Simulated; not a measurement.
# ScInAg2, HSE06: a self-consistent calculation at fixed positions

Program: an electronic-structure code (development build), plane waves with its own PAW datasets. The cell matches entry 1509650 of the Crystallography Open Database, at 0.976 times its volume per atom.

## Input

Lengths are in Å, energies in eV and positions fractional. Keys for the starting density, mixing and convergence are left out.

```yaml
crystal:
  lattice:
    - [0.0, 3.332752, 3.332752]
    - [3.332752, 0.0, 3.332752]
    - [3.332752, 3.332752, 0.0]
  atoms:
    - { symbol: Sc, position: [0.5, 0.5, 0.5] }
    - { symbol: In, position: [0.0, 0.0, 0.0] }
    - { symbol: Ag, position: [0.25, 0.25, 0.25] }
    - { symbol: Ag, position: [0.75, 0.75, 0.75] }
kpoints:
  mp_grid: { grid: [3, 3, 3], shift: [0, 0, 0] }
magnetization:
  spin_polarized: false
scf:
  occupations: { method: fermi_dirac }
hamiltonian:
  pseudopotentials: { kind: paw }
  xc: hse06
basis:
  ecutwfc: 420
```

## Result

The hybrid ran on the mesh above. Its free energy and density were then corrected to a 5×5×5 mesh, by adding the change that a PBE run showed between the two meshes.

- Free energy: -22926.6148 eV per cell, -5731.6537 eV per atom (its zero depends on the PAW datasets)
- Valence electrons: 62
- k-points at the start of the run: 4
- Spin: not polarised

Electrons near each atom are the smooth valence density's integral over a sphere (radii in Å: Sc 1.40, In 1.40, Ag 1.40). The spheres may overlap, only waves up to 11 Å⁻¹ are summed, and the values aren't ionic charges.

| Atom | Electrons |
|---|---|
| Sc 1 | 9.45 |
| In 2 | 11.58 |
| Ag 3 | 18.24 |
| Ag 4 | 18.24 |

Long-wave Fourier components of the smooth valence density, as its integral over the cell times exp(-iG·r), in electrons:

| h k l | d, Å | Re | Im |
|---|---|---|---|
| 1 1 1 | 3.848 | 1.63 | 0.00 |
| 0 0 1 | 3.848 | 1.63 | 0.00 |
| 0 1 0 | 3.848 | 1.63 | 0.00 |
| 1 0 0 | 3.848 | 1.63 | 0.00 |
| 0 1 1 | 3.333 | -12.1 | 0.00 |
| 1 0 1 | 3.333 | -12.1 | 0.00 |
| 1 1 0 | 3.333 | -12.1 | 0.00 |
| 1 1 2 | 2.357 | 31.1 | 0.00 |
| 1 2 1 | 2.357 | 31.1 | 0.00 |
| 1 -1 0 | 2.357 | 31.1 | 0.00 |
| 2 1 1 | 2.357 | 31.1 | 0.00 |
| 0 1 -1 | 2.357 | 31.1 | 0.00 |
| 1 0 -1 | 2.357 | 31.1 | 0.00 |
| 0 2 1 | 2.010 | 0.67 | 0.00 |

This state isn't known to be the ground state.
